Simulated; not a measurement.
# P2Ni2Nb8, r2SCAN: a self-consistent calculation at fixed positions

Program: an electronic-structure code (development build), plane waves with its own PAW datasets. The cell is a known structure type with other elements put in, at an estimated volume. It was generated, and needn't be a real material.

## Input

Lengths are in Å, energies in eV and positions fractional. Keys for the starting density, mixing and convergence are left out.

```yaml
crystal:
  lattice:
    - [6.136987, 0.0, 0.0]
    - [0.0, 6.136987, 0.0]
    - [0.0, 0.0, 5.011505]
  atoms:
    - { symbol: P, position: [0.5, 0.5, 0.25] }
    - { symbol: P, position: [0.5, 0.5, 0.75] }
    - { symbol: Ni, position: [0.0, 0.0, 0.25] }
    - { symbol: Ni, position: [0.0, 0.0, 0.75] }
    - { symbol: Nb, position: [0.162, 0.662, 0.0] }
    - { symbol: Nb, position: [0.338, 0.162, 0.0] }
    - { symbol: Nb, position: [0.838, 0.338, 0.0] }
    - { symbol: Nb, position: [0.662, 0.838, 0.0] }
    - { symbol: Nb, position: [0.162, 0.338, 0.5] }
    - { symbol: Nb, position: [0.338, 0.838, 0.5] }
    - { symbol: Nb, position: [0.838, 0.662, 0.5] }
    - { symbol: Nb, position: [0.662, 0.162, 0.5] }
kpoints:
  mp_grid: { grid: [3, 3, 4], shift: [0.5, 0.5, 0.0] }
magnetization:
  spin_polarized: false
scf:
  occupations: { method: fermi_dirac }
  lower_state_search: "off"
hamiltonian:
  pseudopotentials: { kind: paw }
  xc: r2scan
basis:
  ecutwfc: 500
```

## Result

- Free energy: -49724.0424 eV per cell, -4143.6702 eV per atom (its zero depends on the PAW datasets)
- Energy extrapolated to zero smearing: -49723.8658 eV per cell
- Valence electrons: 150
- k-points at the start of the run: 9
- Spin: not polarised

Electrons near each atom are the smooth valence density's integral over a sphere (radii in Å: P 1.39, Ni 1.38, Nb 1.40). The spheres may overlap, only waves up to 11 Å⁻¹ are summed, and the values aren't ionic charges.

| Atom | Electrons |
|---|---|
| P 1 | 5.20 |
| P 2 | 5.20 |
| Ni 3 | 18.23 |
| Ni 4 | 18.23 |
| Nb 5 | 11.41 |
| Nb 6 | 11.41 |
| Nb 7 | 11.41 |
| Nb 8 | 11.41 |
| Nb 9 | 11.41 |
| Nb 10 | 11.41 |
| Nb 11 | 11.41 |
| Nb 12 | 11.41 |

Long-wave Fourier components of the smooth valence density, as its integral over the cell times exp(-iG·r), in electrons:

| h k l | d, Å | Re | Im |
|---|---|---|---|
| 0 1 0 | 6.137 | 25.7 | 0.00 |
| 1 0 0 | 6.137 | 25.7 | 0.00 |
| 1 1 0 | 4.340 | 16.7 | 0.00 |
| 1 -1 0 | 4.340 | 16.7 | 0.00 |
| 0 2 0 | 3.068 | 6.23 | 0.00 |
| 2 0 0 | 3.068 | 6.23 | 0.00 |
| 1 2 0 | 2.744 | 23.2 | 0.00 |
| 1 -2 0 | 2.744 | 23.2 | 0.00 |
| 2 1 0 | 2.744 | 23.2 | 0.00 |
| 2 -1 0 | 2.744 | 23.2 | 0.00 |
| 0 0 2 | 2.506 | 15.8 | 0.00 |
| 1 2 1 | 2.407 | -30.6 | 0.00 |
| 1 2 -1 | 2.407 | -30.6 | 0.00 |
| 1 -2 1 | 2.407 | 30.6 | 0.00 |

This state isn't known to be the ground state.
